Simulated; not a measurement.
# Ta2F6, PBE: a self-consistent calculation at fixed positions

Program: an electronic-structure code (development build), plane waves with its own PAW datasets. The cell is a slab in vacuum. It was generated, and needn't be a real material.

## Input

Lengths are in Å, energies in eV and positions fractional. Keys for the starting density, mixing and convergence are left out.

```yaml
crystal:
  lattice:
    - [3.880865, 0.0, 0.0]
    - [0.07763, -3.741373, 0.0]
    - [0.0, 0.0, 22.83004543]
  atoms:
    - { symbol: Ta, position: [0.999792, 0.008929, 0.37316186] }
    - { symbol: Ta, position: [0.98868, 0.026895, 0.5447736] }
    - { symbol: F, position: [0.481473, 0.012402, 0.37231639] }
    - { symbol: F, position: [0.483665, 0.007102, 0.54531868] }
    - { symbol: F, position: [0.004741, 0.016049, 0.45693084] }
    - { symbol: F, position: [0.979201, 0.012882, 0.62768362] }
    - { symbol: F, position: [0.989361, 0.49816, 0.37550926] }
    - { symbol: F, position: [0.004552, 0.510627, 0.54099177] }
kpoints:
  mp_grid: { grid: [5, 5, 1], shift: [0.5, 0.0, 0.0] }
magnetization:
  spin_polarized: false
scf:
  occupations: { method: fermi_dirac }
  lower_state_search: "off"
hamiltonian:
  pseudopotentials: { kind: paw }
  xc: pbe
efield:
  axis: 3
  dipole_correction: true
basis:
  ecutwfc: 420
```

## Result

- Free energy: -24713.5391 eV per cell, -3089.1924 eV per atom (its zero depends on the PAW datasets)
- Energy extrapolated to zero smearing: -24713.4360 eV per cell
- Valence electrons: 68
- k-points at the start of the run: 13
- Spin: not polarised

Electrons near each atom are the smooth valence density's integral over a sphere (radii in Å: Ta 1.40, F 0.96). The spheres may overlap, only waves up to 11 Å⁻¹ are summed, and the values aren't ionic charges.

| Atom | Electrons |
|---|---|
| Ta 1 | 12.36 |
| Ta 2 | 12.48 |
| F 3 | 6.85 |
| F 4 | 6.85 |
| F 5 | 6.84 |
| F 6 | 6.72 |
| F 7 | 6.92 |
| F 8 | 6.93 |

Long-wave Fourier components of the smooth valence density, as its integral over the cell times exp(-iG·r), in electrons:

| h k l | d, Å | Re | Im |
|---|---|---|---|
| 0 0 1 | 22.830 | -55.9 | -8.61 |
| 0 0 2 | 11.415 | 27.1 | 8.95 |
| 0 0 3 | 7.610 | 1.73 | 0.83 |
| 0 0 4 | 5.707 | -16.3 | -15.3 |
| 0 0 5 | 4.566 | 13.2 | 26.3 |
| 1 0 0 | 3.880 | 28.7 | 0.13 |
| 1 0 1 | 3.825 | -24.5 | -0.99 |
| 1 0 -1 | 3.825 | -23.0 | 1.01 |
| 0 0 6 | 3.805 | -0.25 | -28.1 |
| 0 1 0 | 3.741 | 28.0 | -3.28 |
| 0 1 1 | 3.692 | -23.1 | 2.02 |
| 0 1 -1 | 3.692 | -22.7 | 3.48 |
| 1 0 2 | 3.674 | 12.9 | 0.85 |
| 1 0 -2 | 3.674 | 10.8 | -1.53 |

This state isn't known to be the ground state.
